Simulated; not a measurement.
# Eu2OI2, RPBE: a self-consistent calculation at fixed positions

Program: an electronic-structure code (development build), plane waves with its own PAW datasets. The cell is a crystal's, with a point defect. It was generated, and needn't be a real material.

## Input

Lengths are in Å, energies in eV and positions fractional. Keys for the starting density, mixing and convergence are left out.

```yaml
crystal:
  lattice:
    - [4.00667, 0.018106, -0.007042]
    - [0.018106, 4.00726, 0.016363]
    - [-0.016199, 0.037644, 9.238388]
  atoms:
    - { symbol: Eu, position: [0.993786, 0.493941, 0.11579] }
    - { symbol: Eu, position: [0.524994, 0.966606, 0.893113] }
    - { symbol: O, position: [0.485763, 0.493853, 0.987524] }
    - { symbol: I, position: [0.965357, 0.480543, 0.660442] }
    - { symbol: I, position: [0.508389, 0.967394, 0.332434] }
kpoints:
  mp_grid: { grid: [5, 5, 2], shift: [0.5, 0.0, 0.0] }
magnetization:
  spin_polarized: false
scf:
  occupations: { method: fermi_dirac, width: 0.1358 }
  lower_state_search: "off"
hamiltonian:
  pseudopotentials: { kind: paw }
  xc: rpbe
basis:
  ecutwfc: 420
```

## Result

- Free energy: -33161.5485 eV per cell, -6632.3097 eV per atom (its zero depends on the PAW datasets)
- Energy extrapolated to zero smearing: -33160.3501 eV per cell
- Valence electrons: 74
- k-points at the start of the run: 26
- Spin: not polarised

Electrons near each atom are the smooth valence density's integral over a sphere (radii in Å: Eu 1.40, O 0.95, I 1.40). The spheres may overlap, only waves up to 11 Å⁻¹ are summed, and the values aren't ionic charges.

| Atom | Electrons |
|---|---|
| Eu 1 | 14.79 |
| Eu 2 | 14.90 |
| O 3 | 5.76 |
| I 4 | 15.11 |
| I 5 | 15.11 |

Long-wave Fourier components of the smooth valence density, as its integral over the cell times exp(-iG·r), in electrons:

| h k l | d, Å | Re | Im |
|---|---|---|---|
| 0 0 1 | 9.238 | 13.4 | -0.55 |
| 0 0 2 | 4.619 | -2.80 | -0.02 |
| 0 1 0 | 4.007 | -5.59 | 2.86 |
| 1 0 0 | 4.006 | -5.26 | 5.23 |
| 0 1 1 | 3.687 | -2.60 | -5.22 |
| 1 0 -1 | 3.680 | -3.18 | -5.71 |
| 1 0 1 | 3.671 | -7.97 | 4.90 |
| 0 1 -1 | 3.665 | -5.80 | 7.06 |
| 0 0 3 | 3.079 | 15.3 | 3.30 |
| 0 1 2 | 3.039 | -9.39 | 35.8 |
| 1 0 -2 | 3.032 | -5.07 | 36.3 |
| 1 0 2 | 3.021 | -4.10 | -38.7 |
| 0 1 -2 | 3.015 | 1.05 | -36.1 |
| 1 1 0 | 2.846 | -32.5 | -5.28 |

This state isn't known to be the ground state.
